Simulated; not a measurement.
# Cu4S8Tm4, a composed functional: a self-consistent calculation at fixed positions

Program: an electronic-structure code (development build), plane waves with its own PAW datasets. The cell is a crystal's, with a point defect. It was generated, and needn't be a real material. It carries a charge of -1 e.

## Input

Lengths are in Å, energies in eV and positions fractional. Keys for the starting density, mixing and convergence are left out.

```yaml
crystal:
  lattice:
    - [12.973725, -0.081955, -0.030405]
    - [-0.024344, 3.879752, -0.021381]
    - [-0.014342, -0.033952, 6.210738]
  atoms:
    - { symbol: Cu, position: [0.453755, 0.255016, 0.388584] }
    - { symbol: Cu, position: [0.057778, 0.771035, 0.874601] }
    - { symbol: Cu, position: [0.947587, 0.241836, 0.129899] }
    - { symbol: S, position: [0.558395, 0.724488, 0.620152] }
    - { symbol: S, position: [0.464078, 0.255112, 0.757005] }
    - { symbol: S, position: [0.041594, 0.731797, 0.262279] }
    - { symbol: S, position: [0.945916, 0.241978, 0.764438] }
    - { symbol: S, position: [0.532551, 0.73724, 0.2437] }
    - { symbol: S, position: [0.28867, 0.288152, 0.222443] }
    - { symbol: Cu, position: [0.208058, 0.755989, 0.751884] }
    - { symbol: S, position: [0.798713, 0.24655, 0.262298] }
    - { symbol: S, position: [0.712537, 0.735822, 0.760831] }
    - { symbol: Tm, position: [0.135993, 0.268629, 0.487148] }
    - { symbol: Tm, position: [0.371666, 0.767714, 0.989318] }
    - { symbol: Tm, position: [0.648509, 0.260513, 0.015686] }
    - { symbol: Tm, position: [0.865032, 0.750969, 0.49793] }
kpoints:
  mp_grid: { grid: [2, 5, 3], shift: [0.0, 0.5, 0.0] }
magnetization:
  spin_polarized: false
scf:
  occupations: { method: fermi_dirac }
  lower_state_search: "off"
hamiltonian:
  pseudopotentials: { kind: paw }
  xc:
    exchange: { pbe: { weight: 1.0, kappa: 0.869, mu: 0.1381 } }
    correlation: pbe
total_charge: -1
basis:
  ecutwfc: 420
```

## Result

- Free energy: -84658.9709 eV per cell, -5291.1857 eV per atom (its zero depends on the PAW datasets)
- Energy extrapolated to zero smearing: -84658.2231 eV per cell
- Valence electrons: 217
- k-points at the start of the run: 16
- Spin: not polarised

Electrons near each atom are the smooth valence density's integral over a sphere (radii in Å: Cu 1.40, S 1.32, Tm 1.40). The spheres may overlap, only waves up to 11 Å⁻¹ are summed, and the values aren't ionic charges.

| Atom | Electrons |
|---|---|
| Cu 1 | 18.73 |
| Cu 2 | 18.69 |
| Cu 3 | 18.94 |
| S 4 | 5.39 |
| S 5 | 5.48 |
| S 6 | 5.52 |
| S 7 | 5.43 |
| S 8 | 5.53 |
| S 9 | 5.47 |
| Cu 10 | 18.76 |
| S 11 | 5.71 |
| S 12 | 5.54 |
| Tm 13 | 21.02 |
| Tm 14 | 21.12 |
| Tm 15 | 21.05 |
| Tm 16 | 21.08 |

Long-wave Fourier components of the smooth valence density, as the integral over the cell of the density times exp(-iG·r), in electrons:

| h k l | d, Å | Re | Im |
|---|---|---|---|
| 1 0 0 | 12.973 | 16.3 | -14.4 |
| 2 0 0 | 6.486 | 22.4 | 1.36 |
| 0 0 1 | 6.210 | 8.97 | 1.74 |
| 1 0 -1 | 5.612 | -31.4 | -6.51 |
| 1 0 1 | 5.591 | 2.78 | 12.3 |
| 2 0 -1 | 4.497 | -22.1 | 13.5 |
| 2 0 1 | 4.475 | 28.4 | -23.0 |
| 3 0 0 | 4.324 | -6.34 | -6.33 |
| 0 1 0 | 3.879 | -0.53 | -0.26 |
| 1 -1 0 | 3.730 | -15.5 | -14.5 |
| 1 1 0 | 3.704 | 20.2 | 12.3 |
| 3 0 -1 | 3.557 | 76.3 | 5.27 |
| 3 0 1 | 3.541 | 78.6 | -2.79 |
| 2 -1 0 | 3.348 | 19.3 | 21.2 |

This state isn't known to be the ground state. Spin polarisation was switched off, and a magnetic state may lie much lower.
